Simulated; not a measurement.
# ZrN, a composed functional: a self-consistent calculation at fixed positions

Program: an electronic-structure code (development build), plane waves with its own PAW datasets. The cell is a known structure type with other elements put in, at an estimated volume. It was generated, and needn't be a real material.

## Input

Lengths are in Å, energies in eV and positions fractional. Keys for the starting density, mixing and convergence are left out.

```yaml
crystal:
  lattice:
    - [0.0, 2.249553, 2.249553]
    - [2.249553, 0.0, 2.249553]
    - [2.249553, 2.249553, 0.0]
  atoms:
    - { symbol: Zr, position: [0.5, 0.5, 0.5] }
    - { symbol: "N", position: [0.0, 0.0, 0.0] }
kpoints:
  mp_grid: { grid: [7, 7, 7], shift: [0.0, 0.0, 0.0] }
magnetization:
  spin_polarized: false
scf:
  occupations: { method: cold, width: 0.1218 }
  lower_state_search: "off"
hamiltonian:
  pseudopotentials: { kind: paw }
  xc: { exchange: pbe, correlation: lyp }
basis:
  ecutwfc: 420
```

## Result

- Free energy: -4569.8973 eV per cell, -2284.9487 eV per atom (its zero depends on the PAW datasets)
- Energy extrapolated to zero smearing: -4569.8971 eV per cell
- Valence electrons: 17
- k-points at the start of the run: 20
- Spin: not polarised

Electrons near each atom are the smooth valence density's integral over a sphere (radii in Å: Zr 1.40, N 1.02). The spheres may overlap, only waves up to 11 Å⁻¹ are summed, and the values aren't ionic charges.

| Atom | Electrons |
|---|---|
| Zr 1 | 10.52 |
| N 2 | 5.09 |

Long-wave Fourier components of the smooth valence density, as its integral over the cell times exp(-iG·r), in electrons:

| h k l | d, Å | Re | Im |
|---|---|---|---|
| 0 0 1 | 2.598 | -1.91 | 0.00 |
| 0 1 0 | 2.598 | -1.91 | 0.00 |
| 1 0 0 | 2.598 | -1.91 | 0.00 |
| 1 1 1 | 2.598 | -1.91 | 0.00 |
| 0 1 1 | 2.250 | 6.55 | 0.00 |
| 1 0 1 | 2.250 | 6.55 | 0.00 |
| 1 1 0 | 2.250 | 6.55 | 0.00 |
| 0 1 -1 | 1.591 | 2.98 | 0.00 |
| 1 0 -1 | 1.591 | 2.98 | 0.00 |
| 1 1 2 | 1.591 | 2.98 | 0.00 |
| 1 2 1 | 1.591 | 2.98 | 0.00 |
| 1 -1 0 | 1.591 | 2.98 | 0.00 |
| 2 1 1 | 1.591 | 2.98 | 0.00 |
| 0 1 2 | 1.357 | -0.17 | 0.00 |

This state isn't known to be the ground state.
